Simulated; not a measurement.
# Tl2Al2F8, r2SCAN: a self-consistent calculation at fixed positions

Program: an electronic-structure code (development build), plane waves with its own PAW datasets. The cell matches entry 1000407 of the Crystallography Open Database, at 0.999 times its volume per atom.

## Input

Lengths are in Å, energies in eV and positions fractional. Keys for the starting density, mixing and convergence are left out.

```yaml
crystal:
  lattice:
    - [-2.57033792, 2.57033792, 6.4021]
    - [2.57033792, -2.57033792, 6.4021]
    - [2.57033792, 2.57033792, -6.4021]
  atoms:
    - { symbol: Tl, position: [0.75, 0.25, 0.5] }
    - { symbol: Tl, position: [0.25, 0.75, 0.5] }
    - { symbol: Al, position: [0.0, 0.0, 0.0] }
    - { symbol: Al, position: [0.5, 0.5, 0.0] }
    - { symbol: F, position: [0.2237, 0.2763, 0.5] }
    - { symbol: F, position: [0.2763, 0.7763, 0.0526] }
    - { symbol: F, position: [0.7763, 0.7237, 0.5] }
    - { symbol: F, position: [0.7237, 0.2237, 0.9474] }
    - { symbol: F, position: [0.1371, 0.1371, 0.0] }
    - { symbol: F, position: [0.3629, 0.3629, 0.0] }
    - { symbol: F, position: [0.8629, 0.8629, 0.0] }
    - { symbol: F, position: [0.6371, 0.6371, 0.0] }
kpoints:
  mp_grid: { grid: [4, 4, 5], shift: [0.0, 0.0, 0.5] }
magnetization:
  spin_polarized: false
scf:
  occupations: { method: gaussian, width: 0.0787 }
  lower_state_search: "off"
hamiltonian:
  pseudopotentials: { kind: paw }
  xc: r2scan
basis:
  ecutwfc: 500
```

## Result

- Free energy: -30491.9128 eV per cell, -2540.9927 eV per atom (its zero depends on the PAW datasets)
- Energy extrapolated to zero smearing: -30491.9128 eV per cell
- Valence electrons: 88
- k-points at the start of the run: 27
- Spin: not polarised

Electrons near each atom are the smooth valence density's integral over a sphere (radii in Å: Tl 1.40, Al 1.40, F 0.96). The spheres may overlap, only waves up to 11 Å⁻¹ are summed, and the values aren't ionic charges.

| Atom | Electrons |
|---|---|
| Tl 1 | 11.09 |
| Tl 2 | 11.09 |
| Al 3 | 4.73 |
| Al 4 | 4.73 |
| F 5 | 6.84 |
| F 6 | 6.84 |
| F 7 | 6.84 |
| F 8 | 6.84 |
| F 9 | 6.79 |
| F 10 | 6.79 |
| F 11 | 6.79 |
| F 12 | 6.79 |

Long-wave Fourier components of the smooth valence density, as its integral over the cell times exp(-iG·r), in electrons:

| h k l | d, Å | Re | Im |
|---|---|---|---|
| 1 1 -1 | 6.402 | 4.60 | 0.00 |
| 0 0 1 | 3.635 | 8.49 | 0.00 |
| 1 -1 0 | 3.635 | 8.49 | 0.00 |
| 2 2 -2 | 3.201 | 16.7 | 0.00 |
| 0 2 -1 | 3.161 | 11.5 | 0.00 |
| 1 1 0 | 3.161 | 11.5 | 0.00 |
| 1 1 -2 | 3.161 | 11.5 | 0.00 |
| 2 0 -1 | 3.161 | 11.5 | 0.00 |
| 1 -1 1 | 2.570 | 13.0 | 0.00 |
| 1 -1 -1 | 2.570 | 13.0 | 0.00 |
| 1 3 -2 | 2.402 | -29.3 | 0.00 |
| 2 2 -3 | 2.402 | -29.3 | 0.00 |
| 2 2 -1 | 2.402 | -29.3 | 0.00 |
| 3 1 -2 | 2.402 | -29.3 | 0.00 |

This state isn't known to be the ground state.
